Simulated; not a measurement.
# Sc2Cl6, r2SCAN: a self-consistent calculation at fixed positions

Program: an electronic-structure code (development build), plane waves with its own PAW datasets. The cell is a known structure type with other elements put in, at an estimated volume. It was generated, and needn't be a real material.

## Input

Lengths are in Å, energies in eV and positions fractional. Keys for the starting density, mixing and convergence are left out.

```yaml
crystal:
  lattice:
    - [3.171304, 5.492848, 0.0]
    - [-3.171304, 5.492848, 0.0]
    - [0.0, -3.661899, 5.976239]
  atoms:
    - { symbol: Sc, position: [0.0, 0.0, 0.0] }
    - { symbol: Sc, position: [0.5, 0.5, 0.5] }
    - { symbol: Cl, position: [0.8809, 0.25, 0.75] }
    - { symbol: Cl, position: [0.6191, 0.8809, 0.75] }
    - { symbol: Cl, position: [0.25, 0.6191, 0.75] }
    - { symbol: Cl, position: [0.1191, 0.75, 0.25] }
    - { symbol: Cl, position: [0.3809, 0.1191, 0.25] }
    - { symbol: Cl, position: [0.75, 0.3809, 0.25] }
kpoints:
  mp_grid: { grid: [4, 4, 3], shift: [0.0, 0.0, 0.5] }
magnetization:
  spin_polarized: false
scf:
  occupations: { method: methfessel_paxton, width: 0.259 }
  lower_state_search: "off"
hamiltonian:
  pseudopotentials: { kind: paw }
  xc: r2scan
basis:
  ecutwfc: 500
```

## Result

- Free energy: -10801.3249 eV per cell, -1350.1656 eV per atom (its zero depends on the PAW datasets)
- Energy extrapolated to zero smearing: -10801.3249 eV per cell
- Valence electrons: 64
- k-points at the start of the run: 17
- Spin: not polarised

Electrons near each atom are the smooth valence density's integral over a sphere (radii in Å: Sc 1.40, Cl 1.28). The spheres may overlap, only waves up to 11 Å⁻¹ are summed, and the values aren't ionic charges.

| Atom | Electrons |
|---|---|
| Sc 1 | 9.44 |
| Sc 2 | 9.44 |
| Cl 3 | 6.26 |
| Cl 4 | 6.26 |
| Cl 5 | 6.26 |
| Cl 6 | 6.26 |
| Cl 7 | 6.26 |
| Cl 8 | 6.26 |

Long-wave Fourier components of the smooth valence density, as its integral over the cell times exp(-iG·r), in electrons:

| h k l | d, Å | Re | Im |
|---|---|---|---|
| 0 1 -1 | 4.684 | 20.0 | 0.00 |
| 1 0 -1 | 4.684 | 20.0 | 0.00 |
| 1 1 0 | 4.684 | 20.0 | 0.00 |
| 1 1 -2 | 3.473 | 10.6 | 0.00 |
| 0 1 1 | 3.473 | 10.6 | 0.00 |
| 1 0 1 | 3.473 | 10.6 | 0.00 |
| 1 2 -1 | 3.171 | 2.13 | 0.00 |
| 1 -1 0 | 3.171 | 2.13 | 0.00 |
| 2 1 -1 | 3.171 | 2.13 | 0.00 |
| 0 0 2 | 2.988 | -8.67 | 0.00 |
| 1 2 0 | 2.801 | -15.6 | 0.00 |
| 1 2 -2 | 2.801 | 15.6 | 0.00 |
| 1 -1 1 | 2.801 | -15.6 | 0.00 |
| 1 -1 -1 | 2.801 | 15.6 | 0.00 |

This state isn't known to be the ground state.
